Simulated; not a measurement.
# SbP, PBE: a self-consistent calculation at fixed positions

Program: an electronic-structure code (development build), plane waves with its own PAW datasets. The system is an isolated atom, molecule or cluster in a periodic box.

## Input

Lengths are in Å, energies in eV and positions fractional. Keys for the starting density, mixing and convergence are left out.

```yaml
crystal:
  lattice:
    - [13.169869, 0.0, 0.0]
    - [0.0, 13.169869, 0.0]
    - [0.0, 0.0, 13.169869]
  atoms:
    - { symbol: Sb, position: [0.5, 0.5, 0.374485302], spin: 1.0 }
    - { symbol: P, position: [0.5, 0.5, 0.625514698], spin: -1.0 }
kpoints:
  mp_grid: { grid: [1, 1, 1], shift: [0.0, 0.0, 0.0] }
magnetization:
  spin_polarized: true
scf:
  occupations: { method: fermi_dirac }
hamiltonian:
  pseudopotentials: { kind: paw }
  xc: pbe
basis:
  ecutwfc: 420
```

## Result

- Free energy: -7234.9927 eV per cell, -3617.4963 eV per atom (its zero depends on the PAW datasets)
- Energy extrapolated to zero smearing: -7234.9924 eV per cell
- Valence electrons: 20
- k-points at the start of the run: 1
- Spin: collinear
- Total spin moment of the cell: about 0.0 μB

Electrons near each atom are the smooth valence density's integral over a sphere (radii in Å: Sb 1.40, P 1.39). The spheres may overlap, only waves up to 11 Å⁻¹ are summed, and the values aren't ionic charges. The spin moments are the program's own, from other spheres that don't overlap.

| Atom | Electrons | Spin moment, μB |
|---|---|---|
| Sb 1 | 12.78 | 1.29 |
| P 2 | 3.74 | -1.73 |

Long-wave Fourier components of the smooth valence density, as its integral over the cell times exp(-iG·r), in electrons:

| h k l | d, Å | Re | Im |
|---|---|---|---|
| 0 0 1 | 13.170 | -13.6 | -6.83 |
| 0 1 0 | 13.170 | -19.2 | 0.00 |
| 1 0 0 | 13.170 | -19.2 | 0.00 |
| 0 1 1 | 9.312 | 13.0 | 6.68 |
| 0 1 -1 | 9.312 | 13.0 | -6.68 |
| 1 0 1 | 9.312 | 13.0 | 6.68 |
| 1 0 -1 | 9.312 | 13.0 | -6.68 |
| 1 1 0 | 9.312 | 18.4 | 0.00 |
| 1 -1 0 | 9.312 | 18.4 | 0.00 |
| 1 1 1 | 7.604 | -12.5 | -6.54 |
| 1 1 -1 | 7.604 | -12.5 | 6.54 |
| 1 -1 1 | 7.604 | -12.5 | -6.54 |
| 1 -1 -1 | 7.604 | -12.5 | 6.54 |
| 0 0 2 | 6.585 | -0.02 | 9.05 |

This state isn't known to be the ground state.
